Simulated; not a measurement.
# BaF3K, revPBE0: a self-consistent calculation at fixed positions

Program: an electronic-structure code (development build), plane waves with its own PAW datasets. The cell is a known structure type with other elements put in, then strained and with its atoms displaced. It was generated, and needn't be a real material.

## Input

Lengths are in Å, energies in eV and positions fractional. Keys for the starting density, mixing and convergence are left out.

```yaml
crystal:
  lattice:
    - [4.556274, -0.011292, -0.008484]
    - [-0.011292, 4.55366, 0.003146]
    - [-0.008484, 0.003146, 4.55162]
  atoms:
    - { symbol: Ba, position: [0.510203, 0.466911, 0.5005] }
    - { symbol: F, position: [0.988472, 0.489246, 0.498777] }
    - { symbol: F, position: [0.4973, 0.996095, 0.464317] }
    - { symbol: F, position: [0.480994, 0.484789, 0.003658] }
    - { symbol: K, position: [0.984624, 0.027986, 0.993894] }
kpoints:
  mp_grid: { grid: [2, 3, 3], shift: [0, 0, 0] }
magnetization:
  spin_polarized: false
scf:
  occupations: { method: fermi_dirac }
hamiltonian:
  pseudopotentials: { kind: paw }
  xc: revpbe0
basis:
  ecutwfc: 420
```

## Result

The hybrid ran on the mesh above. Its free energy and density were then corrected to a 4×4×4 mesh, by adding the change that a revPBE run showed between the two meshes.

- Free energy: -9933.7558 eV per cell, -1986.7512 eV per atom (its zero depends on the PAW datasets)
- Valence electrons: 40
- k-points at the start of the run: 10
- Spin: not polarised

Electrons near each atom are the smooth valence density's integral over a sphere (radii in Å: Ba 1.40, F 0.96, K 1.40). The spheres may overlap, only waves up to 11 Å⁻¹ are summed, and the values aren't ionic charges.

| Atom | Electrons |
|---|---|
| Ba 1 | 7.82 |
| F 2 | 6.82 |
| F 3 | 6.82 |
| F 4 | 6.81 |
| K 5 | 7.78 |

Long-wave Fourier components of the smooth valence density, as its integral over the cell times exp(-iG·r), in electrons:

| h k l | d, Å | Re | Im |
|---|---|---|---|
| 1 0 0 | 4.556 | -6.01 | 0.60 |
| 0 1 0 | 4.554 | -5.95 | -3.31 |
| 0 0 1 | 4.552 | -5.85 | -1.38 |
| 1 -1 0 | 3.229 | 3.27 | 0.54 |
| 1 0 -1 | 3.226 | 3.53 | -2.32 |
| 0 1 1 | 3.221 | 3.64 | -1.37 |
| 0 1 -1 | 3.217 | 3.52 | 0.52 |
| 1 0 1 | 3.214 | 3.39 | 0.81 |
| 1 1 0 | 3.213 | 3.45 | 0.34 |
| 1 -1 -1 | 2.638 | 17.1 | 0.76 |
| 1 -1 1 | 2.629 | 17.0 | 3.26 |
| 1 1 -1 | 2.627 | 17.0 | 0.04 |
| 1 1 1 | 2.623 | 16.9 | 2.56 |
| 2 0 0 | 2.278 | 19.0 | 2.38 |

This state isn't known to be the ground state.
